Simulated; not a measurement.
# O4PbBa2, r2SCAN: a self-consistent calculation at fixed positions

Program: an electronic-structure code (development build), plane waves with its own PAW datasets. The cell matches entry 2020363 of the Crystallography Open Database, at 0.994 times its volume per atom.

## Input

Lengths are in Å, energies in eV and positions fractional. Keys for the starting density, mixing and convergence are left out.

```yaml
crystal:
  lattice:
    - [-2.14382469, 2.14382469, 6.6006249]
    - [2.14382469, -2.14382469, 6.6006249]
    - [2.14382469, 2.14382469, -6.6006249]
  atoms:
    - { symbol: O, position: [0.5, 0.0, 0.5] }
    - { symbol: O, position: [0.0, 0.5, 0.5] }
    - { symbol: Pb, position: [0.0, 0.0, 0.0] }
    - { symbol: Ba, position: [0.3554, 0.3554, 0.0] }
    - { symbol: Ba, position: [0.6446, 0.6446, 0.0] }
    - { symbol: O, position: [0.1619, 0.1619, 0.0] }
    - { symbol: O, position: [0.8381, 0.8381, 0.0] }
kpoints:
  mp_grid: { grid: [5, 5, 6], shift: [0.5, 0.5, 0.0] }
magnetization:
  spin_polarized: false
scf:
  occupations: { method: fermi_dirac }
  lower_state_search: "off"
hamiltonian:
  pseudopotentials: { kind: paw }
  xc: r2scan
basis:
  ecutwfc: 500
```

## Result

- Free energy: -26129.2007 eV per cell, -3732.7430 eV per atom (its zero depends on the PAW datasets)
- Energy extrapolated to zero smearing: -26129.2007 eV per cell
- Valence electrons: 58
- k-points at the start of the run: 48
- Spin: not polarised

Electrons near each atom are the smooth valence density's integral over a sphere (radii in Å: O 0.95, Pb 1.40, Ba 1.40). The spheres may overlap, only waves up to 11 Å⁻¹ are summed, and the values aren't ionic charges.

| Atom | Electrons |
|---|---|
| O 1 | 5.73 |
| O 2 | 5.73 |
| Pb 3 | 12.32 |
| Ba 4 | 7.38 |
| Ba 5 | 7.38 |
| O 6 | 5.63 |
| O 7 | 5.63 |

Long-wave Fourier components of the smooth valence density, as its integral over the cell times exp(-iG·r), in electrons:

| h k l | d, Å | Re | Im |
|---|---|---|---|
| 1 1 -1 | 6.601 | 14.5 | 0.00 |
| 1 0 0 | 4.078 | 8.51 | 0.00 |
| 0 1 0 | 4.078 | 8.51 | 0.00 |
| 0 1 -1 | 4.078 | 8.51 | 0.00 |
| 1 0 -1 | 4.078 | 8.51 | 0.00 |
| 2 2 -2 | 3.300 | 4.73 | 0.00 |
| 1 2 -2 | 3.071 | 4.84 | 0.00 |
| 1 2 -1 | 3.071 | 4.84 | 0.00 |
| 2 1 -1 | 3.071 | 4.84 | 0.00 |
| 2 1 -2 | 3.071 | 4.84 | 0.00 |
| 0 0 1 | 3.032 | 14.6 | 0.00 |
| 1 -1 0 | 3.032 | 14.6 | 0.00 |
| 0 2 -1 | 2.755 | -7.12 | 0.00 |
| 1 1 0 | 2.755 | -7.12 | 0.00 |

This state isn't known to be the ground state.
